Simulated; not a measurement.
# Li2S, PBE: a self-consistent calculation at fixed positions

Program: an electronic-structure code (development build), plane waves with its own PAW datasets. The cell is a known structure type with other elements put in, then strained and with its atoms displaced. It was generated, and needn't be a real material.

## Input

Lengths are in Å, energies in eV and positions fractional. Keys for the starting density, mixing and convergence are left out.

```yaml
crystal:
  lattice:
    - [-0.020396, 3.007346, 2.992652]
    - [3.042973, 0.00646, 2.965796]
    - [3.165389, 3.102905, -0.115956]
  atoms:
    - { symbol: Li, position: [0.208424, 0.29352, 0.257908] }
    - { symbol: Li, position: [0.771742, 0.737375, 0.717007] }
    - { symbol: S, position: [0.9358, 0.005832, 0.010957] }
kpoints:
  mp_grid: { grid: [5, 5, 5], shift: [0.0, 0.0, 0.5] }
magnetization:
  spin_polarized: false
scf:
  occupations: { method: fermi_dirac }
  lower_state_search: "off"
hamiltonian:
  pseudopotentials: { kind: paw }
  xc: pbe
basis:
  ecutwfc: 420
```

## Result

- Free energy: -1315.1755 eV per cell, -438.3918 eV per atom (its zero depends on the PAW datasets)
- Energy extrapolated to zero smearing: -1315.1755 eV per cell
- Valence electrons: 12
- k-points at the start of the run: 63
- Spin: not polarised

Electrons near each atom are the smooth valence density's integral over a sphere (radii in Å: Li 1.40, S 1.32). The spheres may overlap, only waves up to 11 Å⁻¹ are summed, and the values aren't ionic charges.

| Atom | Electrons |
|---|---|
| Li 1 | 2.59 |
| Li 2 | 2.59 |
| S 3 | 5.30 |

Long-wave Fourier components of the smooth valence density, as its integral over the cell times exp(-iG·r), in electrons:

| h k l | d, Å | Re | Im |
|---|---|---|---|
| 0 0 1 | 3.670 | 3.13 | -0.30 |
| 1 0 0 | 3.521 | 3.94 | 1.41 |
| 1 1 1 | 3.489 | 3.66 | 1.03 |
| 0 1 0 | 3.482 | 2.69 | -0.05 |
| 0 1 1 | 3.111 | -0.71 | -0.24 |
| 1 0 1 | 3.050 | -1.05 | 0.39 |
| 1 1 0 | 3.034 | -1.14 | 1.12 |
| 1 0 -1 | 2.223 | 4.05 | 0.47 |
| 1 1 2 | 2.213 | 4.17 | 0.63 |
| 0 1 -1 | 2.182 | 4.14 | -0.51 |
| 1 -1 0 | 2.144 | 3.76 | 0.87 |
| 1 2 1 | 2.124 | 3.89 | 0.09 |
| 2 1 1 | 2.121 | 3.83 | 0.95 |
| 0 1 2 | 1.915 | 1.78 | -0.02 |

This state isn't known to be the ground state.
